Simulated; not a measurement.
# Bi2Au4, r2SCAN: a self-consistent calculation at fixed positions

Program: an electronic-structure code (development build), plane waves with its own PAW datasets. The cell is a slab in vacuum. It was generated, and needn't be a real material.

## Input

Lengths are in Å, energies in eV and positions fractional. Keys for the starting density, mixing and convergence are left out.

```yaml
crystal:
  lattice:
    - [5.504144, 0.0, 0.0]
    - [-3.105921, 9.087381, 0.0]
    - [0.0, 0.0, 18.9568766]
  atoms:
    - { symbol: Bi, position: [0.020736, 0.781569, 0.49495163] }
    - { symbol: Bi, position: [0.329346, 0.181081, 0.4550095] }
    - { symbol: Au, position: [0.789359, 0.245311, 0.5516139] }
    - { symbol: Au, position: [0.718937, 0.981045, 0.4483861] }
    - { symbol: Au, position: [0.722683, 0.462227, 0.47753992] }
    - { symbol: Au, position: [0.205687, 0.472546, 0.48403006] }
kpoints:
  mp_grid: { grid: [4, 2, 1], shift: [0.5, 0.0, 0.0] }
magnetization:
  spin_polarized: false
scf:
  occupations: { method: fermi_dirac, width: 0.0722 }
  lower_state_search: "off"
hamiltonian:
  pseudopotentials: { kind: paw }
  xc: r2scan
efield:
  axis: 3
  dipole_correction: true
  amplitude: -0.122
basis:
  ecutwfc: 500
```

## Result

- Free energy: -77470.3958 eV per cell, -12911.7326 eV per atom (its zero depends on the PAW datasets)
- Energy extrapolated to zero smearing: -77470.3574 eV per cell
- Valence electrons: 106
- k-points at the start of the run: 4
- Spin: not polarised

Electrons near each atom are the smooth valence density's integral over a sphere (radii in Å: Bi 1.40, Au 1.40). The spheres may overlap, only waves up to 11 Å⁻¹ are summed, and the values aren't ionic charges.

| Atom | Electrons |
|---|---|
| Bi 1 | 12.61 |
| Bi 2 | 12.63 |
| Au 3 | 17.71 |
| Au 4 | 17.63 |
| Au 5 | 17.82 |
| Au 6 | 17.73 |

Long-wave Fourier components of the smooth valence density, as its integral over the cell times exp(-iG·r), in electrons:

| h k l | d, Å | Re | Im |
|---|---|---|---|
| 0 0 1 | 18.957 | -102 | -9.06 |
| 0 0 2 | 9.478 | 89.2 | 16.9 |
| 0 1 0 | 9.087 | -8.32 | -22.0 |
| 0 1 1 | 8.194 | 11.6 | 17.5 |
| 0 1 -1 | 8.194 | 6.68 | 23.4 |
| 0 1 2 | 6.560 | -15.9 | -11.0 |
| 0 1 -2 | 6.560 | -6.94 | -21.0 |
| 0 0 3 | 6.319 | -71.5 | -22.6 |
| 1 -1 0 | 5.322 | -11.6 | -0.80 |
| 1 0 0 | 5.208 | 8.43 | 19.9 |
| 0 1 3 | 5.188 | 20.0 | 4.12 |
| 0 1 -3 | 5.188 | 8.79 | 15.3 |
| 1 -1 1 | 5.124 | 11.1 | -4.82 |
| 1 -1 -1 | 5.124 | 10.8 | 7.39 |

This state isn't known to be the ground state.
